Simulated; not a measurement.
# Se4Au2O10, a composed functional: a self-consistent calculation at fixed positions

Program: an electronic-structure code (development build), plane waves with its own PAW datasets. The cell is a known structure type with other elements put in, at an estimated volume, with no exact symmetry. It was generated, and needn't be a real material.

## Input

Lengths are in Å, energies in eV and positions fractional. Keys for the starting density, mixing and convergence are left out.

```yaml
crystal:
  lattice:
    - [0.06122334, 5.58306495, 0.01639939]
    - [6.08463502, -2.72425593, 0.03002676]
    - [2.17590555, 0.00416657, -6.77475599]
  atoms:
    - { symbol: Se, position: [0.437068, 0.713286, 0.308943] }
    - { symbol: Se, position: [0.73511, 0.270646, 0.180618] }
    - { symbol: Se, position: [0.573086, 0.308252, 0.678659] }
    - { symbol: Se, position: [0.290983, 0.713974, 0.795655] }
    - { symbol: Au, position: [0.026006, 0.004291, 0.51841] }
    - { symbol: Au, position: [6.8e-05, 0.990022, 0.011276] }
    - { symbol: O, position: [0.636271, 0.73664, 0.511615] }
    - { symbol: O, position: [0.873972, 0.25726, 0.985599] }
    - { symbol: O, position: [0.330492, 0.250352, 0.488554] }
    - { symbol: O, position: [0.07404, 0.741603, 0.991998] }
    - { symbol: O, position: [0.450492, 0.015764, 0.22475] }
    - { symbol: O, position: [0.55616, 0.005873, 0.762049] }
    - { symbol: O, position: [0.640082, 0.756498, 0.119495] }
    - { symbol: O, position: [0.925981, 0.261652, 0.363081] }
    - { symbol: O, position: [0.363655, 0.263999, 0.860186] }
    - { symbol: O, position: [0.090784, 0.756675, 0.613841] }
kpoints:
  mp_grid: { grid: [4, 3, 3], shift: [0.0, 0.5, 0.0] }
magnetization:
  spin_polarized: false
scf:
  occupations: { method: fermi_dirac }
  lower_state_search: "off"
hamiltonian:
  pseudopotentials: { kind: paw }
  xc: { exchange: r2scan, correlation: pbesol }
basis:
  ecutwfc: 500
```

## Result

- Free energy: -53967.5833 eV per cell, -3372.9740 eV per atom (its zero depends on the PAW datasets)
- Energy extrapolated to zero smearing: -53967.5292 eV per cell
- Valence electrons: 162
- k-points at the start of the run: 19
- Spin: not polarised

Electrons near each atom are the smooth valence density's integral over a sphere (radii in Å: Se 1.40, Au 1.40, O 0.95). The spheres may overlap, only waves up to 11 Å⁻¹ are summed, and the values aren't ionic charges.

| Atom | Electrons |
|---|---|
| Se 1 | 16.08 |
| Se 2 | 16.93 |
| Se 3 | 15.99 |
| Se 4 | 15.58 |
| Au 5 | 18.69 |
| Au 6 | 18.19 |
| O 7 | 5.66 |
| O 8 | 5.88 |
| O 9 | 5.81 |
| O 10 | 5.71 |
| O 11 | 5.79 |
| O 12 | 5.70 |
| O 13 | 5.88 |
| O 14 | 5.82 |
| O 15 | 5.86 |
| O 16 | 5.92 |

Long-wave Fourier components of the smooth valence density, as its integral over the cell times exp(-iG·r), in electrons:

| h k l | d, Å | Re | Im |
|---|---|---|---|
| 0 0 1 | 6.788 | 0.02 | 1.82 |
| 0 1 0 | 5.833 | 29.2 | 0.13 |
| 0 1 1 | 5.274 | 1.13 | -1.98 |
| 1 0 0 | 5.080 | -3.23 | -0.81 |
| 1 -1 0 | 4.991 | -2.01 | -0.61 |
| 1 0 1 | 4.337 | 29.1 | 5.22 |
| 1 -1 -1 | 4.305 | -35.6 | -0.53 |
| 0 1 -1 | 3.885 | 4.22 | 1.94 |
| 1 0 -1 | 3.843 | -8.30 | 7.32 |
| 1 -1 1 | 3.787 | 7.31 | 3.61 |
| 0 1 2 | 3.412 | 12.9 | -5.30 |
| 0 0 2 | 3.394 | 1.91 | -7.94 |
| 1 1 1 | 3.237 | -21.8 | 8.14 |
| 1 1 0 | 3.225 | 47.7 | -3.14 |

This state isn't known to be the ground state.
